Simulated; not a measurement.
# Dy2Ni4B4, PBE: a self-consistent calculation at fixed positions

Program: an electronic-structure code (development build), plane waves with its own PAW datasets. The cell is a known structure type with other elements put in, at an estimated volume. It was generated, and needn't be a real material.

## Input

Lengths are in Å, energies in eV and positions fractional. Keys for the starting density, mixing and convergence are left out.

```yaml
crystal:
  lattice:
    - [0.0, 3.52137279, 0.0]
    - [7.04274559, 0.0, 0.0]
    - [1.7606864, 1.7606864, -4.69964358]
  atoms:
    - { symbol: Dy, position: [0.0, 0.0, 0.0], spin: 5.0 }
    - { symbol: Dy, position: [0.0, 0.5, 0.0], spin: 5.0 }
    - { symbol: Ni, position: [0.75, 0.125, 0.5], spin: 2.0 }
    - { symbol: Ni, position: [0.75, 0.625, 0.5], spin: 2.0 }
    - { symbol: Ni, position: [0.25, 0.375, 0.5], spin: 2.0 }
    - { symbol: Ni, position: [0.25, 0.875, 0.5], spin: 2.0 }
    - { symbol: B, position: [0.375, 0.1875, 0.25] }
    - { symbol: B, position: [0.375, 0.6875, 0.25] }
    - { symbol: B, position: [0.625, 0.3125, 0.75] }
    - { symbol: B, position: [0.625, 0.8125, 0.75] }
kpoints:
  mp_grid: { grid: [6, 3, 4], shift: [0.5, 0.0, 0.5] }
magnetization:
  spin_polarized: true
scf:
  occupations: { method: fermi_dirac, width: 0.0382 }
hamiltonian:
  pseudopotentials: { kind: paw }
  xc: pbe
basis:
  ecutwfc: 420
```

## Result

- Free energy: -45197.1744 eV per cell, -4519.7174 eV per atom (its zero depends on the PAW datasets)
- Energy extrapolated to zero smearing: -45197.1266 eV per cell
- Valence electrons: 124
- k-points at the start of the run: 36 (the crystal's symmetry wasn't imposed)
- Spin: collinear
- Total spin moment of the cell: about 10.1 μB

Electrons near each atom are the smooth valence density's integral over a sphere (radii in Å: Dy 1.40, Ni 1.38, B 1.15). The spheres may overlap, only waves up to 11 Å⁻¹ are summed, and the values aren't ionic charges. The spin moments are the program's own, from other spheres that don't overlap.

| Atom | Electrons | Spin moment, μB |
|---|---|---|
| Dy 1 | 17.89 | 4.79 |
| Dy 2 | 17.89 | 4.79 |
| Ni 3 | 18.23 | 0.07 |
| Ni 4 | 18.24 | 0.09 |
| Ni 5 | 18.24 | 0.09 |
| Ni 6 | 18.23 | 0.07 |
| B 7 | 2.82 | 0.01 |
| B 8 | 2.82 | 0.00 |
| B 9 | 2.82 | 0.00 |
| B 10 | 2.82 | 0.01 |

Long-wave Fourier components of the smooth valence density, as its integral over the cell times exp(-iG·r), in electrons:

| h k l | d, Å | Re | Im |
|---|---|---|---|
| 0 0 1 | 4.700 | -31.4 | 0.00 |
| 0 2 1 | 3.298 | 22.4 | 0.00 |
| 0 2 0 | 3.298 | 22.4 | 0.00 |
| 1 0 1 | 3.298 | 22.4 | 0.00 |
| 1 0 0 | 3.298 | 22.4 | 0.00 |
| 1 2 1 | 2.490 | -23.7 | 0.00 |
| 1 -2 0 | 2.490 | -23.7 | 0.00 |
| 0 0 2 | 2.350 | 64.0 | 0.00 |
| 0 2 2 | 2.341 | 22.6 | 0.00 |
| 1 0 2 | 2.341 | 22.6 | 0.00 |
| 0 2 -1 | 2.341 | 22.6 | 0.00 |
| 1 0 -1 | 2.341 | 22.6 | 0.00 |
| 1 2 2 | 2.200 | 64.0 | 0.00 |
| 1 -2 1 | 2.200 | 64.0 | 0.00 |

This state isn't known to be the ground state. An open f shell has many self-consistent states, and a run often ends in a higher one.
